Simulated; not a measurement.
# Gd2B4Ru6, PBE +U: a self-consistent calculation at fixed positions

Program: an electronic-structure code (development build), plane waves with its own PAW datasets. The cell matches entry 4331424 of the Crystallography Open Database, at 1.011 times its volume per atom.

## Input

Lengths are in Å, energies in eV and positions fractional. Keys for the starting density, mixing and convergence are left out.

```yaml
crystal:
  lattice:
    - [5.51288135, 0.0, 3.03494506]
    - [-2.75644067, 4.77429776, 0.0]
    - [5.51288135, 0.0, -3.03494506]
  atoms:
    - { symbol: Gd, position: [0.0, 0.0, 0.0] }
    - { symbol: Gd, position: [0.5, 0.0, 0.5] }
    - { symbol: B, position: [0.16665, 0.6667, 0.16665] }
    - { symbol: B, position: [0.66665, 0.6667, 0.66665] }
    - { symbol: B, position: [0.3333, 0.3333, 0.3333] }
    - { symbol: B, position: [0.8333, 0.3333, 0.8333] }
    - { symbol: Ru, position: [0.0, 0.0, 0.5] }
    - { symbol: Ru, position: [0.5, 0.0, 0.0] }
    - { symbol: Ru, position: [0.0, 0.5, 0.5] }
    - { symbol: Ru, position: [0.5, 0.5, 0.0] }
    - { symbol: Ru, position: [0.25, 0.5, 0.75] }
    - { symbol: Ru, position: [0.75, 0.5, 0.25] }
kpoints:
  mp_grid: { grid: [4, 4, 4], shift: [0.0, 0.0, 0.0] }
magnetization:
  spin_polarized: true
scf:
  occupations: { method: fermi_dirac }
hamiltonian:
  pseudopotentials: { kind: paw }
  xc: pbe
  hubbard:
    projectors: all-electron-ortho-atomic
    sites: [{ species: Gd, l: f, u_eff: 2.29 }]
basis:
  ecutwfc: 420
```

## Result

- Free energy: -54565.4697 eV per cell, -4547.1225 eV per atom (its zero depends on the PAW datasets)
- Energy extrapolated to zero smearing: -54565.3297 eV per cell
- Valence electrons: 144
- k-points at the start of the run: 24
- Spin: collinear
- Total spin moment of the cell: about 13.6 μB

Electrons near each atom are the smooth valence density's integral over a sphere (radii in Å: Gd 1.40, B 1.15, Ru 1.40). The spheres may overlap, only waves up to 11 Å⁻¹ are summed, and the values aren't ionic charges. The spin moments are the program's own, from other spheres that don't overlap.

| Atom | Electrons | Spin moment, μB |
|---|---|---|
| Gd 1 | 15.82 | 7.05 |
| Gd 2 | 15.82 | 7.05 |
| B 3 | 3.14 | 0.00 |
| B 4 | 3.14 | 0.00 |
| B 5 | 3.14 | 0.00 |
| B 6 | 3.14 | 0.00 |
| Ru 7 | 15.49 | -0.10 |
| Ru 8 | 15.49 | -0.10 |
| Ru 9 | 15.49 | -0.10 |
| Ru 10 | 15.49 | -0.10 |
| Ru 11 | 15.49 | -0.10 |
| Ru 12 | 15.49 | -0.10 |

Long-wave Fourier components of the smooth valence density, as its integral over the cell times exp(-iG·r), in electrons:

| h k l | d, Å | Re | Im |
|---|---|---|---|
| 0 1 0 | 4.774 | -2.23 | 0.00 |
| 1 0 1 | 4.774 | -2.23 | 0.00 |
| 1 -1 1 | 4.774 | -2.23 | 0.00 |
| 1 0 -1 | 3.035 | -31.8 | 0.00 |
| 1 1 1 | 2.756 | 5.85 | 0.00 |
| 1 -2 1 | 2.756 | 5.85 | 0.00 |
| 2 -1 2 | 2.756 | 5.85 | 0.00 |
| 1 1 -1 | 2.561 | 32.1 | 0.00 |
| 1 -1 -1 | 2.561 | 32.1 | 0.00 |
| 0 0 2 | 2.561 | 32.1 | 0.00 |
| 2 0 0 | 2.561 | 32.1 | 0.00 |
| 0 1 -2 | 2.561 | 32.1 | 0.00 |
| 2 -1 0 | 2.561 | 32.1 | 0.00 |
| 0 2 0 | 2.387 | 59.4 | 0.00 |

This state isn't known to be the ground state.
